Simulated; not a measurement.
# Ni2LiSn, r2SCAN: a self-consistent calculation at fixed positions

Program: an electronic-structure code (development build), plane waves with its own PAW datasets. The cell matches entry 7222889 of the Crystallography Open Database, at 1.041 times its volume per atom.

## Input

Lengths are in Å, energies in eV and positions fractional. Keys for the starting density, mixing and convergence are left out.

```yaml
crystal:
  lattice:
    - [0.0, 3.021666, 3.021666]
    - [3.021666, 0.0, 3.021666]
    - [3.021666, 3.021666, 0.0]
  atoms:
    - { symbol: Ni, position: [0.25, 0.25, 0.25] }
    - { symbol: Ni, position: [0.75, 0.75, 0.75] }
    - { symbol: Li, position: [0.5, 0.5, 0.5] }
    - { symbol: Sn, position: [0.0, 0.0, 0.0] }
kpoints:
  mp_grid: { grid: [5, 5, 5], shift: [0.0, 0.0, 0.0] }
magnetization:
  spin_polarized: false
scf:
  occupations: { method: fermi_dirac }
  lower_state_search: "off"
hamiltonian:
  pseudopotentials: { kind: paw }
  xc: r2scan
basis:
  ecutwfc: 500
```

## Result

- Free energy: -17935.2312 eV per cell, -4483.8078 eV per atom (its zero depends on the PAW datasets)
- Energy extrapolated to zero smearing: -17935.1895 eV per cell
- Valence electrons: 53
- k-points at the start of the run: 10
- Spin: not polarised

Electrons near each atom are the smooth valence density's integral over a sphere (radii in Å: Ni 1.38, Li 1.40, Sn 1.40). The spheres may overlap, only waves up to 11 Å⁻¹ are summed, and the values aren't ionic charges.

| Atom | Electrons |
|---|---|
| Ni 1 | 17.62 |
| Ni 2 | 17.62 |
| Li 3 | 3.13 |
| Sn 4 | 12.57 |

Long-wave Fourier components of the smooth valence density, as its integral over the cell times exp(-iG·r), in electrons:

| h k l | d, Å | Re | Im |
|---|---|---|---|
| 1 1 1 | 3.489 | 7.13 | 0.00 |
| 0 0 1 | 3.489 | 7.13 | 0.00 |
| 0 1 0 | 3.489 | 7.13 | 0.00 |
| 1 0 0 | 3.489 | 7.13 | 0.00 |
| 0 1 1 | 3.022 | -17.3 | 0.00 |
| 1 0 1 | 3.022 | -17.3 | 0.00 |
| 1 1 0 | 3.022 | -17.3 | 0.00 |
| 1 1 2 | 2.137 | 29.3 | 0.00 |
| 1 -1 0 | 2.137 | 29.3 | 0.00 |
| 0 1 -1 | 2.137 | 29.3 | 0.00 |
| 1 0 -1 | 2.137 | 29.3 | 0.00 |
| 1 2 1 | 2.137 | 29.3 | 0.00 |
| 2 1 1 | 2.137 | 29.3 | 0.00 |
| 1 -1 1 | 1.822 | 3.14 | 0.00 |

This state isn't known to be the ground state.
